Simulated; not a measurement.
# Ag2Gd2, PBE: a self-consistent calculation at fixed positions

Program: an electronic-structure code (development build), plane waves with its own PAW datasets. The cell matches entry 1509358 of the Crystallography Open Database, at 1.026 times its volume per atom.

## Input

Lengths are in Å, energies in eV and positions fractional. Keys for the starting density, mixing and convergence are left out.

```yaml
crystal:
  lattice:
    - [3.69087797, 3.69087797, 0.0]
    - [3.69087797, -3.69087797, 0.0]
    - [0.0, 0.0, 3.69087797]
  atoms:
    - { symbol: Ag, position: [0.0, 0.0, 0.0] }
    - { symbol: Ag, position: [0.5, 0.5, 0.0] }
    - { symbol: Gd, position: [0.0, 0.5, 0.5], spin: 7.0 }
    - { symbol: Gd, position: [0.5, 0.0, 0.5], spin: -7.0 }
kpoints:
  mp_grid: { grid: [4, 4, 5], shift: [0.5, 0.5, 0.5] }
magnetization:
  spin_polarized: true
scf:
  occupations: { method: fermi_dirac }
hamiltonian:
  pseudopotentials: { kind: paw }
  xc: pbe
basis:
  ecutwfc: 420
```

## Result

- Free energy: -33846.8932 eV per cell, -8461.7233 eV per atom (its zero depends on the PAW datasets)
- Energy extrapolated to zero smearing: -33846.8125 eV per cell
- Valence electrons: 74
- k-points at the start of the run: 9
- Spin: collinear
- Total spin moment of the cell: about 0.0 μB

Electrons near each atom are the smooth valence density's integral over a sphere (radii in Å: Ag 1.40, Gd 1.40). The spheres may overlap, only waves up to 11 Å⁻¹ are summed, and the values aren't ionic charges. The spin moments are the program's own, from other spheres that don't overlap.

| Atom | Electrons | Spin moment, μB |
|---|---|---|
| Ag 1 | 18.10 | 0.00 |
| Ag 2 | 18.10 | 0.00 |
| Gd 3 | 15.66 | 7.02 |
| Gd 4 | 15.66 | -7.02 |

Long-wave Fourier components of the smooth valence density, as its integral over the cell times exp(-iG·r), in electrons:

| h k l | d, Å | Re | Im |
|---|---|---|---|
| 0 0 1 | 3.691 | 4.58 | 0.00 |
| 1 1 0 | 3.691 | 4.54 | 0.00 |
| 1 -1 0 | 3.691 | 4.54 | 0.00 |
| 0 2 0 | 2.610 | 40.7 | 0.00 |
| 1 1 1 | 2.610 | 40.7 | 0.00 |
| 1 1 -1 | 2.610 | 40.7 | 0.00 |
| 1 -1 1 | 2.610 | 40.7 | 0.00 |
| 1 -1 -1 | 2.610 | 40.7 | 0.00 |
| 2 0 0 | 2.610 | 40.7 | 0.00 |
| 0 2 1 | 2.131 | 3.44 | 0.00 |
| 0 2 -1 | 2.131 | 3.44 | 0.00 |
| 2 0 1 | 2.131 | 3.44 | 0.00 |
| 2 0 -1 | 2.131 | 3.44 | 0.00 |
| 0 0 2 | 1.845 | 26.1 | 0.00 |

This state isn't known to be the ground state.
